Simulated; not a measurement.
# BeLi, HSE06: a self-consistent calculation at fixed positions

Program: an electronic-structure code (development build), plane waves with its own PAW datasets. The cell is a crystal's, with a point defect. It was generated, and needn't be a real material.

## Input

Lengths are in Å, energies in eV and positions fractional. Keys for the starting density, mixing and convergence are left out.

```yaml
crystal:
  lattice:
    - [1.306556, 2.108105, -0.008504]
    - [-1.229136, 2.063406, 0.004634]
    - [-0.020578, -0.0035, 3.950412]
  atoms:
    - { symbol: Be, position: [0.335071, 0.271132, 0.266097] }
    - { symbol: Li, position: [0.712255, 0.672477, 0.79391] }
kpoints:
  mp_grid: { grid: [5, 5, 3], shift: [0, 0, 0] }
magnetization:
  spin_polarized: false
scf:
  occupations: { method: fermi_dirac }
hamiltonian:
  pseudopotentials: { kind: paw }
  xc: hse06
basis:
  ecutwfc: 420
```

## Result

The hybrid ran on the mesh above. Its free energy and density were then corrected to a 8×8×5 mesh, by adding the change that a PBE run showed between the two meshes.

- Free energy: -296.8867 eV per cell, -148.4433 eV per atom (its zero depends on the PAW datasets)
- Valence electrons: 5
- k-points at the start of the run: 38
- Spin: not polarised

Electrons near each atom are the smooth valence density's integral over a sphere (radii in Å: Be 1.31, Li 1.40). The spheres may overlap, only waves up to 11 Å⁻¹ are summed, and the values aren't ionic charges.

| Atom | Electrons |
|---|---|
| Be 1 | 1.77 |
| Li 2 | 3.17 |

Long-wave Fourier components of the smooth valence density, as its integral over the cell times exp(-iG·r), in electrons:

| h k l | d, Å | Re | Im |
|---|---|---|---|
| 0 0 1 | 3.950 | 0.51 | 1.11 |
| 1 0 0 | 2.201 | -0.39 | 1.45 |
| 0 1 0 | 2.132 | -0.72 | 1.33 |
| 1 1 0 | 2.085 | -1.13 | -1.01 |
| 0 0 2 | 1.975 | -1.23 | 0.74 |
| 1 0 -1 | 1.931 | 1.26 | 0.71 |
| 1 0 1 | 1.915 | -1.44 | 0.04 |
| 0 1 1 | 1.882 | -1.38 | -0.32 |
| 0 1 -1 | 1.870 | 1.01 | 0.99 |
| 1 1 -1 | 1.845 | -1.19 | 0.81 |
| 1 1 1 | 1.843 | 0.60 | -1.32 |
| 1 0 -2 | 1.477 | 0.85 | -0.90 |
| 1 0 2 | 1.463 | -0.40 | -1.18 |
| 0 1 2 | 1.455 | -0.09 | -1.24 |

This state isn't known to be the ground state.
